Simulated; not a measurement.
# K2La2Ti2O8, PBEsol: a self-consistent calculation at fixed positions

Program: an electronic-structure code (development build), plane waves with its own PAW datasets. The cell matches entry 2229871 of the Crystallography Open Database, at 1.026 times its volume per atom.

## Input

Lengths are in Å, energies in eV and positions fractional. Keys for the starting density, mixing and convergence are left out.

```yaml
crystal:
  lattice:
    - [3.8743044, 0.0, 0.0]
    - [0.0, 3.8743044, 0.0]
    - [0.0, 0.0, 13.58434567]
  atoms:
    - { symbol: K, position: [0.25, 0.25, 0.595] }
    - { symbol: K, position: [0.75, 0.75, 0.405] }
    - { symbol: La, position: [0.25, 0.25, 0.89446] }
    - { symbol: La, position: [0.75, 0.75, 0.10554] }
    - { symbol: Ti, position: [0.75, 0.75, 0.74203] }
    - { symbol: Ti, position: [0.25, 0.25, 0.25797] }
    - { symbol: O, position: [0.75, 0.25, 0.7723] }
    - { symbol: O, position: [0.25, 0.75, 0.7723] }
    - { symbol: O, position: [0.25, 0.75, 0.2277] }
    - { symbol: O, position: [0.75, 0.25, 0.2277] }
    - { symbol: O, position: [0.25, 0.25, 0.3897] }
    - { symbol: O, position: [0.75, 0.75, 0.6103] }
    - { symbol: O, position: [0.25, 0.25, 0.0681] }
    - { symbol: O, position: [0.75, 0.75, 0.9319] }
kpoints:
  mp_grid: { grid: [5, 5, 2], shift: [0.5, 0.5, 0.5] }
magnetization:
  spin_polarized: false
scf:
  occupations: { method: fermi_dirac }
  lower_state_search: "off"
hamiltonian:
  pseudopotentials: { kind: paw }
  xc: pbesol
basis:
  ecutwfc: 420
```

## Result

- Free energy: -24811.4230 eV per cell, -1772.2445 eV per atom (its zero depends on the PAW datasets)
- Energy extrapolated to zero smearing: -24811.4230 eV per cell
- Valence electrons: 112
- k-points at the start of the run: 6
- Spin: not polarised

Electrons near each atom are the smooth valence density's integral over a sphere (radii in Å: K 1.40, La 1.40, Ti 1.40, O 0.95). The spheres may overlap, only waves up to 11 Å⁻¹ are summed, and the values aren't ionic charges.

| Atom | Electrons |
|---|---|
| K 1 | 7.88 |
| K 2 | 7.88 |
| La 3 | 8.21 |
| La 4 | 8.21 |
| Ti 5 | 11.99 |
| Ti 6 | 11.99 |
| O 7 | 5.71 |
| O 8 | 5.71 |
| O 9 | 5.71 |
| O 10 | 5.71 |
| O 11 | 5.64 |
| O 12 | 5.64 |
| O 13 | 5.58 |
| O 14 | 5.58 |

Long-wave Fourier components of the smooth valence density, as its integral over the cell times exp(-iG·r), in electrons:

| h k l | d, Å | Re | Im |
|---|---|---|---|
| 0 0 1 | 13.584 | 5.82 | 0.00 |
| 0 0 2 | 6.792 | -23.4 | 0.00 |
| 0 0 3 | 4.528 | -0.13 | 0.00 |
| 0 1 1 | 3.726 | -13.8 | 0.00 |
| 0 1 -1 | 3.726 | 13.8 | 0.00 |
| 1 0 1 | 3.726 | -13.8 | 0.00 |
| 1 0 -1 | 3.726 | 13.8 | 0.00 |
| 0 0 4 | 3.396 | 4.39 | 0.00 |
| 0 1 2 | 3.365 | 2.80 | 0.00 |
| 0 1 -2 | 3.365 | -2.80 | 0.00 |
| 1 0 2 | 3.365 | 2.80 | 0.00 |
| 1 0 -2 | 3.365 | -2.80 | 0.00 |
| 0 1 3 | 2.944 | 14.4 | 0.00 |
| 0 1 -3 | 2.944 | -14.4 | 0.00 |

This state isn't known to be the ground state.
